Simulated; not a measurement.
# BaMg2Li2Si2, a composed functional: a self-consistent calculation at fixed positions

Program: an electronic-structure code (development build), plane waves with its own PAW datasets. The cell is strained, with displaced atoms. It was generated, and needn't be a real material.

## Input

Lengths are in Å, energies in eV and positions fractional. Keys for the starting density, mixing and convergence are left out.

```yaml
crystal:
  lattice:
    - [2.262416, 3.921054, 0.005588]
    - [-2.259549, 3.919398, 0.001793]
    - [-2.253305, 1.313994, 8.567661]
  atoms:
    - { symbol: Ba, position: [0.092243, 0.972843, 0.014846] }
    - { symbol: Mg, position: [0.893366, 0.311102, 0.572324] }
    - { symbol: Mg, position: [0.130654, 0.761003, 0.428112] }
    - { symbol: Li, position: [0.448997, 0.159379, 0.290798] }
    - { symbol: Li, position: [0.616921, 0.789246, 0.688762] }
    - { symbol: Si, position: [0.764641, 0.445449, 0.256048] }
    - { symbol: Si, position: [0.199955, 0.581483, 0.700648] }
kpoints:
  mp_grid: { grid: [5, 5, 2], shift: [0.0, 0.0, 0.5] }
magnetization:
  spin_polarized: false
scf:
  occupations: { method: fermi_dirac }
  lower_state_search: "off"
hamiltonian:
  pseudopotentials: { kind: paw }
  xc: { exchange: b88, correlation: pbe }
basis:
  ecutwfc: 420
```

## Result

- Free energy: -11513.5491 eV per cell, -1644.7927 eV per atom (its zero depends on the PAW datasets)
- Energy extrapolated to zero smearing: -11513.5329 eV per cell
- Valence electrons: 44
- k-points at the start of the run: 25
- Spin: not polarised

Electrons near each atom are the smooth valence density's integral over a sphere (radii in Å: Ba 1.40, Mg 1.40, Li 1.40, Si 1.40). The spheres may overlap, only waves up to 11 Å⁻¹ are summed, and the values aren't ionic charges.

| Atom | Electrons |
|---|---|
| Ba 1 | 7.39 |
| Mg 2 | 9.06 |
| Mg 3 | 9.17 |
| Li 4 | 2.88 |
| Li 5 | 2.96 |
| Si 6 | 3.28 |
| Si 7 | 3.36 |

Long-wave Fourier components of the smooth valence density, as its integral over the cell times exp(-iG·r), in electrons:

| h k l | d, Å | Re | Im |
|---|---|---|---|
| 0 0 1 | 8.568 | -11.4 | -1.07 |
| 0 0 2 | 4.284 | 7.71 | -2.75 |
| 1 0 0 | 3.875 | 13.0 | -2.76 |
| 1 1 0 | 3.874 | 10.5 | -4.39 |
| 0 1 1 | 3.871 | 8.62 | -2.67 |
| 1 1 1 | 3.752 | 1.87 | -2.30 |
| 0 1 0 | 3.746 | 0.52 | 1.95 |
| 1 0 -1 | 3.746 | -2.17 | -2.60 |
| 1 0 1 | 3.349 | -9.05 | -0.59 |
| 1 1 -1 | 3.344 | -6.78 | 2.35 |
| 0 1 2 | 3.343 | -4.65 | 3.79 |
| 1 1 2 | 3.120 | 0.15 | -0.53 |
| 0 1 -1 | 3.116 | 3.68 | 1.86 |
| 1 0 -2 | 3.113 | 4.00 | -1.87 |

This state isn't known to be the ground state.
